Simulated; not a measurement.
# Yb4In2Ge4, PBE: a self-consistent calculation at fixed positions

Program: an electronic-structure code (development build), plane waves with its own PAW datasets. The cell is disordered. It was generated, and needn't be a real material.

## Input

Lengths are in Å, energies in eV and positions fractional. Keys for the starting density, mixing and convergence are left out.

```yaml
crystal:
  lattice:
    - [6.165876, -0.91888, 1.280668]
    - [0.495069, 6.073131, 0.512718]
    - [0.758366, 0.404705, 6.532142]
  atoms:
    - { symbol: Yb, position: [0.345138, 0.964301, 0.806326] }
    - { symbol: Yb, position: [0.28883, 0.494729, 0.634369] }
    - { symbol: Yb, position: [0.635243, 0.224444, 0.321219] }
    - { symbol: Yb, position: [0.699608, 0.444546, 0.835017] }
    - { symbol: In, position: [0.477937, 0.715523, 0.170325] }
    - { symbol: In, position: [0.732098, 0.767206, 0.433573] }
    - { symbol: Ge, position: [0.985004, 0.455292, 0.413533] }
    - { symbol: Ge, position: [0.848315, 0.978266, 0.982114] }
    - { symbol: Ge, position: [0.145784, 0.349968, 0.077063] }
    - { symbol: Ge, position: [0.143906, 0.927637, 0.360652] }
kpoints:
  mp_grid: { grid: [3, 3, 3], shift: [0.0, 0.0, 0.5] }
magnetization:
  spin_polarized: false
scf:
  occupations: { method: fermi_dirac }
  lower_state_search: "off"
hamiltonian:
  pseudopotentials: { kind: paw }
  xc: pbe
basis:
  ecutwfc: 420
```

## Result

- Free energy: -83555.2770 eV per cell, -8355.5277 eV per atom (its zero depends on the PAW datasets)
- Energy extrapolated to zero smearing: -83555.0844 eV per cell
- Valence electrons: 178
- k-points at the start of the run: 14
- Spin: not polarised

Electrons near each atom are the smooth valence density's integral over a sphere (radii in Å: Yb 1.40, In 1.40, Ge 1.40). The spheres may overlap, only waves up to 11 Å⁻¹ are summed, and the values aren't ionic charges.

| Atom | Electrons |
|---|---|
| Yb 1 | 22.05 |
| Yb 2 | 22.23 |
| Yb 3 | 22.17 |
| Yb 4 | 22.11 |
| In 5 | 11.75 |
| In 6 | 11.81 |
| Ge 7 | 13.18 |
| Ge 8 | 12.84 |
| Ge 9 | 12.93 |
| Ge 10 | 12.79 |

Long-wave Fourier components of the smooth valence density, as its integral over the cell times exp(-iG·r), in electrons:

| h k l | d, Å | Re | Im |
|---|---|---|---|
| 0 0 1 | 6.182 | -5.27 | 0.36 |
| 1 0 0 | 6.036 | -15.1 | -0.89 |
| 0 1 0 | 6.012 | -14.1 | -8.88 |
| 1 0 1 | 5.213 | 15.1 | -6.08 |
| 0 1 1 | 4.749 | 10.4 | -16.8 |
| 1 -1 0 | 4.491 | -13.6 | -2.07 |
| 1 1 1 | 4.065 | 17.5 | -20.3 |
| 1 1 0 | 4.061 | 8.48 | -7.59 |
| 0 1 -1 | 3.974 | 19.8 | 7.01 |
| 1 -1 1 | 3.822 | 19.7 | 7.16 |
| 1 0 -1 | 3.768 | -19.7 | 18.4 |
| 1 -1 -1 | 3.470 | -2.08 | -0.53 |
| 1 0 2 | 3.186 | -5.86 | 9.57 |
| 2 0 1 | 3.126 | -37.8 | -22.0 |

This state isn't known to be the ground state.
